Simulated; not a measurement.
# Fe2V4O8, PBE +U: a self-consistent calculation at fixed positions

Program: an electronic-structure code (development build), plane waves with its own PAW datasets. The cell is a known structure type with other elements put in, at an estimated volume. It was generated, and needn't be a real material.

## Input

Lengths are in Å, energies in eV and positions fractional. Keys for the starting density, mixing and convergence are left out.

```yaml
crystal:
  lattice:
    - [0.0, 4.03591013, 4.03591013]
    - [4.03591013, 0.0, 4.03591013]
    - [4.03591013, 4.03591013, 0.0]
  atoms:
    - { symbol: Fe, position: [0.0, 0.0, 0.0], spin: 4.0 }
    - { symbol: Fe, position: [0.25, 0.25, 0.25], spin: 4.0 }
    - { symbol: V, position: [0.625, 0.625, 0.625], spin: 2.0 }
    - { symbol: V, position: [0.125, 0.625, 0.625], spin: 2.0 }
    - { symbol: V, position: [0.625, 0.625, 0.125], spin: 2.0 }
    - { symbol: V, position: [0.625, 0.125, 0.625], spin: 2.0 }
    - { symbol: O, position: [0.376, 0.376, 0.376] }
    - { symbol: O, position: [0.378, 0.874, 0.874] }
    - { symbol: O, position: [0.376, 0.376, 0.872] }
    - { symbol: O, position: [0.874, 0.378, 0.874] }
    - { symbol: O, position: [0.872, 0.376, 0.376] }
    - { symbol: O, position: [0.874, 0.874, 0.874] }
    - { symbol: O, position: [0.376, 0.872, 0.376] }
    - { symbol: O, position: [0.874, 0.874, 0.378] }
kpoints:
  mp_grid: { grid: [4, 4, 4], shift: [0.0, 0.0, 0.0] }
magnetization:
  spin_polarized: true
scf:
  occupations: { method: fermi_dirac }
hamiltonian:
  pseudopotentials: { kind: paw }
  xc: pbe
  hubbard:
    projectors: all-electron-ortho-atomic
    sites:
      - { species: Fe, l: d, u_eff: 6.77 }
      - { species: V, l: d, u_eff: 3.54 }
basis:
  ecutwfc: 420
```

## Result

- Free energy: -25138.7651 eV per cell, -1795.6261 eV per atom (its zero depends on the PAW datasets)
- Energy extrapolated to zero smearing: -25138.7646 eV per cell
- Valence electrons: 132
- k-points at the start of the run: 36 (the crystal's symmetry wasn't imposed)
- Spin: collinear
- Total spin moment of the cell: about 4.0 μB

Electrons near each atom are the smooth valence density's integral over a sphere (radii in Å: Fe 1.40, V 1.40, O 0.95). The spheres may overlap, only waves up to 11 Å⁻¹ are summed, and the values aren't ionic charges. The spin moments are the program's own, from other spheres that don't overlap.

| Atom | Electrons | Spin moment, μB |
|---|---|---|
| Fe 1 | 17.55 | 2.99 |
| Fe 2 | 17.55 | 2.99 |
| V 3 | 12.97 | 1.54 |
| V 4 | 12.97 | -1.44 |
| V 5 | 12.97 | -1.44 |
| V 6 | 12.98 | -1.44 |
| O 7 | 5.90 | 0.04 |
| O 8 | 5.91 | 0.01 |
| O 9 | 5.90 | 0.02 |
| O 10 | 5.91 | 0.03 |
| O 11 | 5.90 | 0.02 |
| O 12 | 5.90 | 0.04 |
| O 13 | 5.91 | 0.02 |
| O 14 | 5.90 | 0.02 |

Long-wave Fourier components of the smooth valence density, as its integral over the cell times exp(-iG·r), in electrons:

| h k l | d, Å | Re | Im |
|---|---|---|---|
| 0 0 1 | 4.660 | -1.48 | 1.48 |
| 0 1 0 | 4.660 | -1.50 | 1.50 |
| 1 0 0 | 4.660 | -1.48 | 1.48 |
| 1 1 1 | 4.660 | -1.47 | -1.47 |
| 0 1 1 | 4.036 | -0.05 | -0.08 |
| 1 0 1 | 4.036 | 0.00 | -0.05 |
| 1 1 0 | 4.036 | 0.05 | -0.08 |
| 0 1 -1 | 2.854 | 22.1 | 0.00 |
| 1 0 -1 | 2.854 | 22.1 | 0.00 |
| 1 1 2 | 2.854 | 22.2 | 0.00 |
| 1 2 1 | 2.854 | 22.2 | 0.00 |
| 1 -1 0 | 2.854 | 22.1 | 0.00 |
| 2 1 1 | 2.854 | 22.2 | 0.00 |
| 0 1 2 | 2.434 | 19.7 | 19.8 |

This state isn't known to be the ground state.
